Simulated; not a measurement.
# Yb2Sb2, HSE06: a self-consistent calculation at fixed positions

Program: an electronic-structure code (development build), plane waves with its own PAW datasets. The cell is strained, with displaced atoms. It was generated, and needn't be a real material.

## Input

Lengths are in Å, energies in eV and positions fractional. Keys for the starting density, mixing and convergence are left out.

```yaml
crystal:
  lattice:
    - [-3.010382, -0.004368, 2.99591]
    - [3.024297, 0.029538, 3.009825]
    - [0.033906, 5.873155, 0.02517]
  atoms:
    - { symbol: Yb, position: [0.021369, 0.990001, 0.509741] }
    - { symbol: Yb, position: [0.480439, 0.466811, 0.013414] }
    - { symbol: Sb, position: [0.043529, 0.004446, 0.0247] }
    - { symbol: Sb, position: [0.527263, 0.462167, 0.482459] }
kpoints:
  mp_grid: { grid: [3, 3, 2], shift: [0, 0, 0] }
magnetization:
  spin_polarized: false
scf:
  occupations: { method: fermi_dirac }
hamiltonian:
  pseudopotentials: { kind: paw }
  xc: hse06
basis:
  ecutwfc: 420
```

## Result

The hybrid ran on the mesh above. Its free energy and density were then corrected to a 4×4×3 mesh, by adding the change that a PBE run showed between the two meshes.

- Free energy: -40567.1298 eV per cell, -10141.7824 eV per atom (its zero depends on the PAW datasets)
- Valence electrons: 78
- k-points at the start of the run: 10
- Spin: not polarised

Electrons near each atom are the smooth valence density's integral over a sphere (radii in Å: Yb 1.40, Sb 1.40). The spheres may overlap, only waves up to 11 Å⁻¹ are summed, and the values aren't ionic charges.

| Atom | Electrons |
|---|---|
| Yb 1 | 22.20 |
| Yb 2 | 22.26 |
| Sb 3 | 13.37 |
| Sb 4 | 13.35 |

Long-wave Fourier components of the smooth valence density, as its integral over the cell times exp(-iG·r), in electrons:

| h k l | d, Å | Re | Im |
|---|---|---|---|
| 0 0 1 | 5.873 | -0.11 | -3.92 |
| 0 1 0 | 4.266 | 0.70 | -5.82 |
| 1 0 0 | 4.247 | -0.28 | -6.13 |
| 0 1 1 | 3.475 | -16.3 | -0.65 |
| 1 0 -1 | 3.445 | -15.7 | -6.31 |
| 1 0 1 | 3.438 | -16.2 | -1.98 |
| 0 1 -1 | 3.429 | -14.9 | -4.81 |
| 1 -1 0 | 3.017 | 49.6 | -10.4 |
| 1 1 0 | 3.003 | 49.4 | 2.13 |
| 0 0 2 | 2.936 | 49.1 | -5.47 |
| 1 -1 -1 | 2.696 | 1.17 | 5.36 |
| 1 1 1 | 2.683 | -1.04 | 0.81 |
| 1 -1 1 | 2.671 | 0.01 | 0.54 |
| 1 1 -1 | 2.664 | -1.39 | 5.52 |

This state isn't known to be the ground state.
